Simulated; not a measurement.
# ReCaSr2O6, PBE +U with spin-orbit coupling: a self-consistent calculation at fixed positions

Program: an electronic-structure code (development build), plane waves with its own PAW datasets. The cell is a known structure type with other elements put in, at an estimated volume. It was generated, and needn't be a real material.

## Input

Lengths are in Å, energies in eV and positions fractional. Keys for the starting density, mixing and convergence are left out.

```yaml
crystal:
  lattice:
    - [0.0, 4.18324295, 4.18324295]
    - [4.18324295, 0.0, 4.18324295]
    - [4.18324295, 4.18324295, 0.0]
  atoms:
    - { symbol: Re, position: [0.0, 0.0, 0.0] }
    - { symbol: Ca, position: [0.5, 0.5, 0.5] }
    - { symbol: Sr, position: [0.25, 0.25, 0.25] }
    - { symbol: Sr, position: [0.75, 0.75, 0.75] }
    - { symbol: O, position: [0.772515848, 0.227484152, 0.227484152] }
    - { symbol: O, position: [0.227484152, 0.772515848, 0.772515848] }
    - { symbol: O, position: [0.227484152, 0.772515848, 0.227484152] }
    - { symbol: O, position: [0.772515848, 0.227484152, 0.772515848] }
    - { symbol: O, position: [0.227484152, 0.227484152, 0.772515848] }
    - { symbol: O, position: [0.772515848, 0.772515848, 0.227484152] }
kpoints:
  mp_grid: { grid: [4, 4, 4], shift: [0.0, 0.0, 0.0] }
magnetization:
  noncollinear: true
  spin_orbit: true
scf:
  occupations: { method: gaussian, width: 0.0594 }
hamiltonian:
  pseudopotentials: { kind: paw_fr }
  xc: pbe
  hubbard:
    projectors: all-electron-ortho-atomic
    sites: [{ species: Re, l: d, u_eff: 3.6 }]
basis:
  ecutwfc: 420
```

## Result

- Free energy: -23211.5561 eV per cell, -2321.1556 eV per atom (its zero depends on the PAW datasets)
- Energy extrapolated to zero smearing: -23211.5525 eV per cell
- Valence electrons: 81
- k-points at the start of the run: 36 (the crystal's symmetry wasn't imposed)
- Spin: spinor wavefunctions, with every site's spin moment under 0.01 μB

Electrons near each atom are the smooth valence density's integral over a sphere (radii in Å: Re 1.40, Ca 1.40, Sr 1.40, O 0.95). The spheres may overlap, only waves up to 11 Å⁻¹ are summed, and the values aren't ionic charges.

| Atom | Electrons |
|---|---|
| Re 1 | 14.85 |
| Ca 2 | 8.81 |
| Sr 3 | 7.93 |
| Sr 4 | 7.93 |
| O 5 | 5.72 |
| O 6 | 5.72 |
| O 7 | 5.72 |
| O 8 | 5.72 |
| O 9 | 5.72 |
| O 10 | 5.72 |

Eigenvalues of the Hubbard occupation matrices (spin and orbital together):

- Re 1 5d: 0.38 0.38 0.41 0.41 0.42 0.42 0.47 0.47 0.66 0.66

Long-wave Fourier components of the smooth valence density, as its integral over the cell times exp(-iG·r), in electrons:

| h k l | d, Å | Re | Im |
|---|---|---|---|
| 0 0 1 | 4.830 | 8.26 | 0.00 |
| 0 1 0 | 4.830 | 8.26 | 0.00 |
| 1 0 0 | 4.830 | 8.26 | 0.00 |
| 1 1 1 | 4.830 | 8.26 | 0.00 |
| 0 1 1 | 4.183 | 16.0 | 0.00 |
| 1 0 1 | 4.183 | 16.0 | 0.00 |
| 1 1 0 | 4.183 | 15.9 | 0.00 |
| 0 1 -1 | 2.958 | 14.2 | 0.00 |
| 1 0 -1 | 2.958 | 14.2 | 0.00 |
| 1 1 2 | 2.958 | 14.2 | 0.00 |
| 1 2 1 | 2.958 | 14.2 | 0.00 |
| 1 -1 0 | 2.958 | 14.2 | 0.00 |
| 2 1 1 | 2.958 | 14.2 | 0.00 |
| 0 1 2 | 2.523 | 0.65 | 0.00 |

A later search on this cell and these settings reached a state 25 meV per atom lower, so the state above isn't the ground state.
